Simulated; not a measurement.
# Li2Be2B2O6F, r2SCAN: a self-consistent calculation at fixed positions

Program: an electronic-structure code (development build), plane waves with its own PAW datasets. The cell is a crystal's, with a point defect. It was generated, and needn't be a real material.

## Input

Lengths are in Å, energies in eV and positions fractional. Keys for the starting density, mixing and convergence are left out.

```yaml
crystal:
  lattice:
    - [4.940706, 0.09038, -0.009785]
    - [2.504933, 4.328998, 0.013518]
    - [1.961924, 1.618916, 5.66895]
  atoms:
    - { symbol: Li, position: [0.74419, 0.126588, 0.156947] }
    - { symbol: Li, position: [0.267422, 0.867847, 0.839141] }
    - { symbol: Be, position: [0.357773, 0.717943, 0.337416] }
    - { symbol: Be, position: [0.649769, 0.273127, 0.661857] }
    - { symbol: B, position: [0.075034, 0.398825, 0.273291] }
    - { symbol: B, position: [0.927663, 0.610425, 0.729126] }
    - { symbol: O, position: [0.122295, 0.68135, 0.221692] }
    - { symbol: O, position: [0.87952, 0.311637, 0.789324] }
    - { symbol: O, position: [0.318007, 0.112294, 0.266363] }
    - { symbol: O, position: [0.679525, 0.886471, 0.744352] }
    - { symbol: O, position: [0.258529, 0.571229, 0.655646] }
    - { symbol: O, position: [0.737337, 0.423156, 0.340106] }
    - { symbol: F, position: [0.249032, 0.240184, 0.995647] }
kpoints:
  mp_grid: { grid: [4, 5, 3], shift: [0.5, 0.5, 0.0] }
magnetization:
  spin_polarized: false
scf:
  occupations: { method: cold, width: 0.015 }
  lower_state_search: "off"
hamiltonian:
  pseudopotentials: { kind: paw }
  xc: r2scan
total_charge: 2
basis:
  ecutwfc: 500
```

## Result

- Free energy: -5146.8354 eV per cell, -395.9104 eV per atom (its zero depends on the PAW datasets)
- Energy extrapolated to zero smearing: -5146.8352 eV per cell
- Valence electrons: 57
- k-points at the start of the run: 30
- Spin: not polarised

Electrons near each atom are the smooth valence density's integral over a sphere (radii in Å: Li 1.40, Be 1.31, B 1.15, O 0.95, F 0.96). The spheres may overlap, only waves up to 11 Å⁻¹ are summed, and the values aren't ionic charges.

| Atom | Electrons |
|---|---|
| Li 1 | 2.94 |
| Li 2 | 2.95 |
| Be 3 | 3.20 |
| Be 4 | 3.04 |
| B 5 | 4.65 |
| B 6 | 4.67 |
| O 7 | 5.78 |
| O 8 | 5.69 |
| O 9 | 5.78 |
| O 10 | 5.87 |
| O 11 | 5.76 |
| O 12 | 5.75 |
| F 13 | 6.54 |

Long-wave Fourier components of the smooth valence density, as its integral over the cell times exp(-iG·r), in electrons:

| h k l | d, Å | Re | Im |
|---|---|---|---|
| 0 0 1 | 5.666 | 2.66 | 0.21 |
| 1 0 0 | 4.183 | 4.17 | -5.81 |
| 1 1 1 | 4.122 | -6.96 | -1.41 |
| 0 1 0 | 4.120 | -5.19 | -5.89 |
| 1 1 0 | 3.958 | -5.17 | -0.09 |
| 0 1 1 | 3.873 | 1.80 | -5.44 |
| 1 0 1 | 3.638 | -3.73 | -5.30 |
| 1 0 -1 | 3.146 | 7.06 | -4.64 |
| 0 1 -1 | 2.969 | 9.04 | -5.76 |
| 1 1 2 | 2.934 | 12.6 | -1.02 |
| 0 0 2 | 2.833 | -18.4 | 1.34 |
| 1 1 -1 | 2.762 | -4.86 | -0.14 |
| 0 1 2 | 2.704 | 5.57 | -4.95 |
| 1 0 2 | 2.530 | -7.34 | -4.87 |

This state isn't known to be the ground state.
